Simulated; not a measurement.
# ScPdGa3, PBE: a self-consistent calculation at fixed positions

Program: an electronic-structure code (development build), plane waves with its own PAW datasets. The cell is a known structure type with other elements put in, at an estimated volume. It was generated, and needn't be a real material.

## Input

Lengths are in Å, energies in eV and positions fractional. Keys for the starting density, mixing and convergence are left out.

```yaml
crystal:
  lattice:
    - [0.0, 4.094813, 0.0]
    - [4.094813, 0.0, 0.0]
    - [2.047407, 2.047407, -5.074713]
  atoms:
    - { symbol: Sc, position: [0.1276, 0.1276, 0.7448] }
    - { symbol: Pd, position: [0.5153, 0.5153, 0.9694] }
    - { symbol: Ga, position: [0.87958, 0.37958, 0.24084] }
    - { symbol: Ga, position: [0.37958, 0.87958, 0.24084] }
    - { symbol: Ga, position: [0.7422, 0.7422, 0.5156] }
kpoints:
  mp_grid: { grid: [5, 5, 4], shift: [0.0, 0.0, 0.0] }
magnetization:
  spin_polarized: false
scf:
  occupations: { method: fermi_dirac, width: 0.1485 }
  lower_state_search: "off"
hamiltonian:
  pseudopotentials: { kind: paw }
  xc: pbe
basis:
  ecutwfc: 420
```

## Result

- Free energy: -20459.9316 eV per cell, -4091.9863 eV per atom (its zero depends on the PAW datasets)
- Energy extrapolated to zero smearing: -20459.8420 eV per cell
- Valence electrons: 68
- k-points at the start of the run: 33
- Spin: not polarised

Electrons near each atom are the smooth valence density's integral over a sphere (radii in Å: Sc 1.40, Pd 1.40, Ga 1.40). The spheres may overlap, only waves up to 11 Å⁻¹ are summed, and the values aren't ionic charges.

| Atom | Electrons |
|---|---|
| Sc 1 | 9.45 |
| Pd 2 | 17.65 |
| Ga 3 | 12.31 |
| Ga 4 | 12.31 |
| Ga 5 | 12.52 |

Long-wave Fourier components of the smooth valence density, as its integral over the cell times exp(-iG·r), in electrons:

| h k l | d, Å | Re | Im |
|---|---|---|---|
| 0 0 1 | 5.075 | 4.90 | -9.62 |
| 0 1 0 | 3.797 | -8.87 | 6.14 |
| 0 1 1 | 3.797 | -8.87 | -6.14 |
| 1 0 0 | 3.797 | -8.87 | 6.14 |
| 1 0 1 | 3.797 | -8.87 | -6.14 |
| 1 -1 0 | 2.896 | 8.40 | 0.00 |
| 1 1 1 | 2.896 | 8.40 | 0.00 |
| 0 1 2 | 2.608 | -12.7 | 9.09 |
| 0 1 -1 | 2.608 | -12.7 | -9.09 |
| 1 0 2 | 2.608 | -12.7 | 9.09 |
| 1 0 -1 | 2.608 | -12.7 | -9.09 |
| 0 0 2 | 2.537 | -4.38 | -0.04 |
| 1 -1 1 | 2.515 | 0.46 | 24.3 |
| 1 1 0 | 2.515 | 0.46 | -24.3 |

This state isn't known to be the ground state.
